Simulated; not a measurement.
# O6B2Tl6, a composed functional: a self-consistent calculation at fixed positions

Program: an electronic-structure code (development build), plane waves with its own PAW datasets. The cell is strained, with displaced atoms. It was generated, and needn't be a real material.

## Input

Lengths are in Å, energies in eV and positions fractional. Keys for the starting density, mixing and convergence are left out.

```yaml
crystal:
  lattice:
    - [8.946737, 0.075186, 0.041503]
    - [-4.408255, 8.007702, 0.17415]
    - [0.016892, 0.091598, 3.893729]
  atoms:
    - { symbol: O, position: [0.571087, 0.158803, 0.243785] }
    - { symbol: O, position: [0.41067, 0.571885, 0.754049] }
    - { symbol: O, position: [0.84396, 0.409164, 0.249562] }
    - { symbol: O, position: [0.428055, 0.83743, 0.745076] }
    - { symbol: O, position: [0.59098, 0.430271, 0.253278] }
    - { symbol: O, position: [0.161305, 0.586019, 0.751753] }
    - { symbol: B, position: [0.667601, 0.334455, 0.251115] }
    - { symbol: B, position: [0.333513, 0.666111, 0.747303] }
    - { symbol: Tl, position: [0.294669, 0.352301, 0.234446] }
    - { symbol: Tl, position: [0.943744, 0.295668, 0.746365] }
    - { symbol: Tl, position: [0.641677, 0.938859, 0.253112] }
    - { symbol: Tl, position: [0.703002, 0.639714, 0.746764] }
    - { symbol: Tl, position: [0.058565, 0.705684, 0.251231] }
    - { symbol: Tl, position: [0.353107, 0.056339, 0.748688] }
kpoints:
  mp_grid: { grid: [3, 3, 5], shift: [0.0, 0.0, 0.0] }
magnetization:
  spin_polarized: false
scf:
  occupations: { method: cold, width: 0.0391 }
  lower_state_search: "off"
hamiltonian:
  pseudopotentials: { kind: paw }
  xc: { exchange: r2scan, correlation: pbe }
basis:
  ecutwfc: 500
```

## Result

- Free energy: -72469.7259 eV per cell, -5176.4090 eV per atom (its zero depends on the PAW datasets)
- Energy extrapolated to zero smearing: -72469.7259 eV per cell
- Valence electrons: 120
- k-points at the start of the run: 23
- Spin: not polarised

Electrons near each atom are the smooth valence density's integral over a sphere (radii in Å: O 0.95, B 1.15, Tl 1.40). The spheres may overlap, only waves up to 11 Å⁻¹ are summed, and the values aren't ionic charges.

| Atom | Electrons |
|---|---|
| O 1 | 5.82 |
| O 2 | 5.91 |
| O 3 | 5.84 |
| O 4 | 5.86 |
| O 5 | 5.90 |
| O 6 | 5.88 |
| B 7 | 5.25 |
| B 8 | 5.59 |
| Tl 9 | 11.18 |
| Tl 10 | 11.17 |
| Tl 11 | 11.18 |
| Tl 12 | 11.18 |
| Tl 13 | 11.16 |
| Tl 14 | 11.18 |

Long-wave Fourier components of the smooth valence density, as the integral over the cell of the density times exp(-iG·r), in electrons:

| h k l | d, Å | Re | Im |
|---|---|---|---|
| 0 1 0 | 8.038 | -16.0 | 0.00 |
| 1 0 0 | 7.871 | -15.6 | -0.51 |
| 1 -1 0 | 7.764 | -15.8 | 0.11 |
| 1 1 0 | 4.630 | -13.1 | -1.07 |
| 1 -2 0 | 4.564 | -13.4 | 0.15 |
| 2 -1 0 | 4.473 | -12.1 | -0.07 |
| 0 2 0 | 4.019 | -1.24 | 0.22 |
| 2 0 0 | 3.936 | -1.06 | -0.39 |
| 0 0 1 | 3.890 | 0.27 | 0.07 |
| 2 -2 0 | 3.882 | -2.12 | -0.96 |
| 0 1 1 | 3.569 | -12.5 | -1.35 |
| 1 0 1 | 3.531 | 12.0 | -1.04 |
| 1 -1 -1 | 3.500 | 12.7 | 0.04 |
| 1 -1 1 | 3.456 | -11.3 | 0.33 |

This state isn't known to be the ground state.
